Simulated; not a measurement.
# S, a composed functional: a self-consistent calculation at fixed positions

Program: an electronic-structure code (development build), plane waves with its own PAW datasets. The system is an isolated atom, molecule or cluster in a periodic box.

## Input

Lengths are in Å, energies in eV and positions fractional. Keys for the starting density, mixing and convergence are left out.

```yaml
crystal:
  lattice:
    - [9.550821, 0.0, 0.0]
    - [0.0, 10.036667, 0.0]
    - [0.0, 0.0, 9.428596]
  atoms:
    - { symbol: S, position: [0.5, 0.5, 0.5], spin: 3.0 }
kpoints:
  mp_grid: { grid: [1, 1, 1], shift: [0.0, 0.0, 0.0] }
magnetization:
  spin_polarized: true
scf:
  occupations: { method: fermi_dirac, width: 0.0778 }
hamiltonian:
  pseudopotentials: { kind: paw }
  xc: { exchange: r2scan, correlation: pbesol }
basis:
  ecutwfc: 500
total_charge: 1
```

## Result

- Free energy: -897.2600 eV per cell, -897.2600 eV per atom (its zero depends on the PAW datasets)
- Energy extrapolated to zero smearing: -897.2600 eV per cell
- Valence electrons: 5
- k-points at the start of the run: 1
- Spin: collinear
- Total spin moment of the cell: about 3.0 μB

Electrons near each atom are the smooth valence density's integral over a sphere (radii in Å: S 1.32). The spheres may overlap, only waves up to 11 Å⁻¹ are summed, and the values aren't ionic charges. The spin moments are the program's own, from other spheres that don't overlap.

| Atom | Electrons | Spin moment, μB |
|---|---|---|
| S 1 | 4.26 | 3.00 |

Long-wave Fourier components of the smooth valence density, as its integral over the cell times exp(-iG·r), in electrons:

| h k l | d, Å | Re | Im |
|---|---|---|---|
| 0 1 0 | 10.037 | -4.68 | 0.00 |
| 1 0 0 | 9.551 | -4.64 | 0.00 |
| 0 0 1 | 9.429 | -4.63 | 0.00 |
| 1 1 0 | 6.919 | 4.34 | 0.00 |
| 1 -1 0 | 6.919 | 4.34 | 0.00 |
| 0 1 1 | 6.872 | 4.33 | 0.00 |
| 0 1 -1 | 6.872 | 4.33 | 0.00 |
| 1 0 1 | 6.710 | 4.30 | 0.00 |
| 1 0 -1 | 6.710 | 4.30 | 0.00 |
| 1 1 1 | 5.578 | -4.02 | 0.00 |
| 1 1 -1 | 5.578 | -4.02 | 0.00 |
| 1 -1 1 | 5.578 | -4.02 | 0.00 |
| 1 -1 -1 | 5.578 | -4.02 | 0.00 |
| 0 2 0 | 5.018 | 3.82 | 0.00 |

This state isn't known to be the ground state.
